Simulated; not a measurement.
# BSiGaCa, HSE06: a self-consistent calculation at fixed positions

Program: an electronic-structure code (development build), plane waves with its own PAW datasets. The cell is a known structure type with other elements put in, at an estimated volume. It was generated, and needn't be a real material.

## Input

Lengths are in Å, energies in eV and positions fractional. Keys for the starting density, mixing and convergence are left out.

```yaml
crystal:
  lattice:
    - [4.097922, 0.0, 0.0]
    - [-2.048961, 3.548908, 0.0]
    - [0.0, 0.0, 4.770742]
  atoms:
    - { symbol: B, position: [0.6667, 0.3333, 0.925] }
    - { symbol: Si, position: [0.3333, 0.6667, 0.4337] }
    - { symbol: Ga, position: [0.6667, 0.3333, 0.5568] }
    - { symbol: Ca, position: [0.0, 0.0, 0.0] }
kpoints:
  mp_grid: { grid: [3, 3, 3], shift: [0, 0, 0] }
magnetization:
  spin_polarized: false
scf:
  occupations: { method: fermi_dirac }
hamiltonian:
  pseudopotentials: { kind: paw }
  xc: hse06
basis:
  ecutwfc: 420
```

## Result

The hybrid ran on the mesh above. Its free energy and density were then corrected to a 5×5×4 mesh, by adding the change that a PBE run showed between the two meshes.

- Free energy: -6389.5304 eV per cell, -1597.3826 eV per atom (its zero depends on the PAW datasets)
- Valence electrons: 30
- k-points at the start of the run: 10
- Spin: not polarised

Electrons near each atom are the smooth valence density's integral over a sphere (radii in Å: B 1.15, Si 1.40, Ga 1.40, Ca 1.40). The spheres may overlap, only waves up to 11 Å⁻¹ are summed, and the values aren't ionic charges.

| Atom | Electrons |
|---|---|
| B 1 | 2.90 |
| Si 2 | 3.22 |
| Ga 3 | 12.67 |
| Ca 4 | 8.69 |

Long-wave Fourier components of the smooth valence density, as its integral over the cell times exp(-iG·r), in electrons:

| h k l | d, Å | Re | Im |
|---|---|---|---|
| 0 0 1 | 4.771 | -2.83 | 3.89 |
| 0 1 0 | 3.549 | -0.30 | -8.75 |
| 1 0 0 | 3.549 | -0.30 | 8.75 |
| 1 -1 0 | 3.549 | -0.31 | -8.75 |
| 0 1 1 | 2.848 | 12.8 | 3.83 |
| 0 1 -1 | 2.848 | 5.81 | 7.14 |
| 1 0 1 | 2.848 | 5.81 | -7.14 |
| 1 0 -1 | 2.848 | 12.8 | -3.83 |
| 1 -1 1 | 2.848 | 12.8 | 3.83 |
| 1 -1 -1 | 2.848 | 5.82 | 7.13 |
| 0 0 2 | 2.385 | 11.2 | -4.21 |
| 1 1 0 | 2.049 | 11.2 | 0.00 |
| 1 -2 0 | 2.049 | 11.2 | 0.00 |
| 2 -1 0 | 2.049 | 11.2 | 0.00 |

This state isn't known to be the ground state.
